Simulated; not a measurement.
# Al2O2Re2, PBE with spin-orbit coupling: a self-consistent calculation at fixed positions

Program: an electronic-structure code (development build), plane waves with its own PAW datasets. The cell is a known structure type with other elements put in, at an estimated volume. It was generated, and needn't be a real material.

## Input

Lengths are in Å, energies in eV and positions fractional. Keys for the starting density, mixing and convergence are left out.

```yaml
crystal:
  lattice:
    - [3.278928, 0.0, 0.0]
    - [0.0, 3.26987, 0.0]
    - [0.0, 0.0, 6.947341]
  atoms:
    - { symbol: Al, position: [0.0, 0.5, 0.07] }
    - { symbol: Al, position: [0.5, 0.0, 0.93] }
    - { symbol: O, position: [0.0, 0.0, 0.94] }
    - { symbol: O, position: [0.5, 0.5, 0.06] }
    - { symbol: Re, position: [0.0, 0.0, 0.3] }
    - { symbol: Re, position: [0.5, 0.5, 0.7] }
kpoints:
  mp_grid: { grid: [6, 6, 3], shift: [0.0, 0.0, 0.0] }
magnetization:
  noncollinear: true
  spin_orbit: true
scf:
  occupations: { method: fermi_dirac }
hamiltonian:
  pseudopotentials: { kind: paw_fr }
  xc: pbe
basis:
  ecutwfc: 420
```

## Result

- Free energy: -23986.8562 eV per cell, -3997.8094 eV per atom (its zero depends on the PAW datasets)
- Energy extrapolated to zero smearing: -23986.7648 eV per cell
- Valence electrons: 48
- k-points at the start of the run: 32
- Spin: spinor wavefunctions, with every site's spin moment under 0.01 μB

Electrons near each atom are the smooth valence density's integral over a sphere (radii in Å: Al 1.40, O 0.95, Re 1.40). The spheres may overlap, only waves up to 11 Å⁻¹ are summed, and the values aren't ionic charges.

| Atom | Electrons |
|---|---|
| Al 1 | 5.99 |
| Al 2 | 5.99 |
| O 3 | 6.10 |
| O 4 | 6.10 |
| Re 5 | 13.55 |
| Re 6 | 13.55 |

Long-wave Fourier components of the smooth valence density, as its integral over the cell times exp(-iG·r), in electrons:

| h k l | d, Å | Re | Im |
|---|---|---|---|
| 0 0 1 | 6.947 | 6.25 | 0.00 |
| 0 0 2 | 3.474 | -7.54 | 0.00 |
| 1 0 1 | 2.965 | 0.00 | -12.9 |
| 1 0 -1 | 2.965 | 0.00 | 12.9 |
| 0 1 1 | 2.959 | 0.00 | -11.6 |
| 0 1 -1 | 2.959 | 0.00 | 11.6 |
| 1 0 2 | 2.384 | 0.00 | 11.9 |
| 1 0 -2 | 2.384 | 0.00 | -11.9 |
| 0 1 2 | 2.381 | 0.00 | 12.4 |
| 0 1 -2 | 2.381 | 0.00 | -12.4 |
| 0 0 3 | 2.316 | 12.2 | 0.00 |
| 1 1 0 | 2.315 | 18.8 | 0.00 |
| 1 -1 0 | 2.315 | 18.8 | 0.00 |
| 1 1 1 | 2.197 | 3.16 | 0.00 |

A later search on this cell and these settings reached a state 3.9 meV per atom lower, so the state above isn't the ground state.
